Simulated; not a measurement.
# BiRb2NaF6, PBE: a self-consistent calculation at fixed positions

Program: an electronic-structure code (development build), plane waves with its own PAW datasets. The cell is strained, with displaced atoms. It was generated, and needn't be a real material.

## Input

Lengths are in Å, energies in eV and positions fractional. Keys for the starting density, mixing and convergence are left out.

```yaml
crystal:
  lattice:
    - [0.080652, 4.409589, 4.392105]
    - [4.505942, 0.01365, 4.459108]
    - [4.535694, 4.506343, -0.016102]
  atoms:
    - { symbol: Bi, position: [0.986989, 0.030911, 0.000489] }
    - { symbol: Rb, position: [0.249252, 0.214003, 0.266653] }
    - { symbol: Rb, position: [0.725473, 0.775555, 0.767516] }
    - { symbol: Na, position: [0.511305, 0.477799, 0.505154] }
    - { symbol: F, position: [0.762432, 0.222682, 0.236255] }
    - { symbol: F, position: [0.212764, 0.789424, 0.24572] }
    - { symbol: F, position: [0.228316, 0.755884, 0.77366] }
    - { symbol: F, position: [0.824815, 0.218787, 0.713216] }
    - { symbol: F, position: [0.233118, 0.25205, 0.762297] }
    - { symbol: F, position: [0.790158, 0.714813, 0.229] }
kpoints:
  mp_grid: { grid: [4, 4, 4], shift: [0.0, 0.0, 0.5] }
magnetization:
  spin_polarized: false
scf:
  occupations: { method: fermi_dirac }
  lower_state_search: "off"
hamiltonian:
  pseudopotentials: { kind: paw }
  xc: pbe
basis:
  ecutwfc: 420
```

## Result

- Free energy: -25275.5555 eV per cell, -2527.5556 eV per atom (its zero depends on the PAW datasets)
- Energy extrapolated to zero smearing: -25275.5555 eV per cell
- Valence electrons: 84
- k-points at the start of the run: 32
- Spin: not polarised

Electrons near each atom are the smooth valence density's integral over a sphere (radii in Å: Bi 1.40, Rb 1.40, Na 1.40, F 0.96). The spheres may overlap, only waves up to 11 Å⁻¹ are summed, and the values aren't ionic charges.

| Atom | Electrons |
|---|---|
| Bi 1 | 13.22 |
| Rb 2 | 7.46 |
| Rb 3 | 7.45 |
| Na 4 | 8.36 |
| F 5 | 6.81 |
| F 6 | 6.73 |
| F 7 | 6.70 |
| F 8 | 6.76 |
| F 9 | 6.75 |
| F 10 | 6.69 |

Long-wave Fourier components of the smooth valence density, as its integral over the cell times exp(-iG·r), in electrons:

| h k l | d, Å | Re | Im |
|---|---|---|---|
| 0 0 1 | 5.199 | 5.26 | 0.04 |
| 1 1 1 | 5.173 | 3.24 | -1.35 |
| 0 1 0 | 5.153 | 8.72 | -3.16 |
| 1 0 0 | 5.050 | 10.8 | 0.69 |
| 0 1 1 | 4.479 | 18.2 | 2.10 |
| 1 0 1 | 4.449 | 19.3 | -0.37 |
| 1 1 0 | 4.433 | 18.7 | -2.99 |
| 1 1 2 | 3.197 | 12.9 | -2.56 |
| 0 1 -1 | 3.171 | 12.4 | 2.82 |
| 1 2 1 | 3.170 | 12.2 | -4.76 |
| 1 0 -1 | 3.132 | 11.6 | -0.01 |
| 1 -1 0 | 3.118 | 13.1 | 0.58 |
| 2 1 1 | 3.111 | 13.3 | 2.87 |
| 1 2 2 | 2.720 | -6.44 | -4.37 |

This state isn't known to be the ground state.
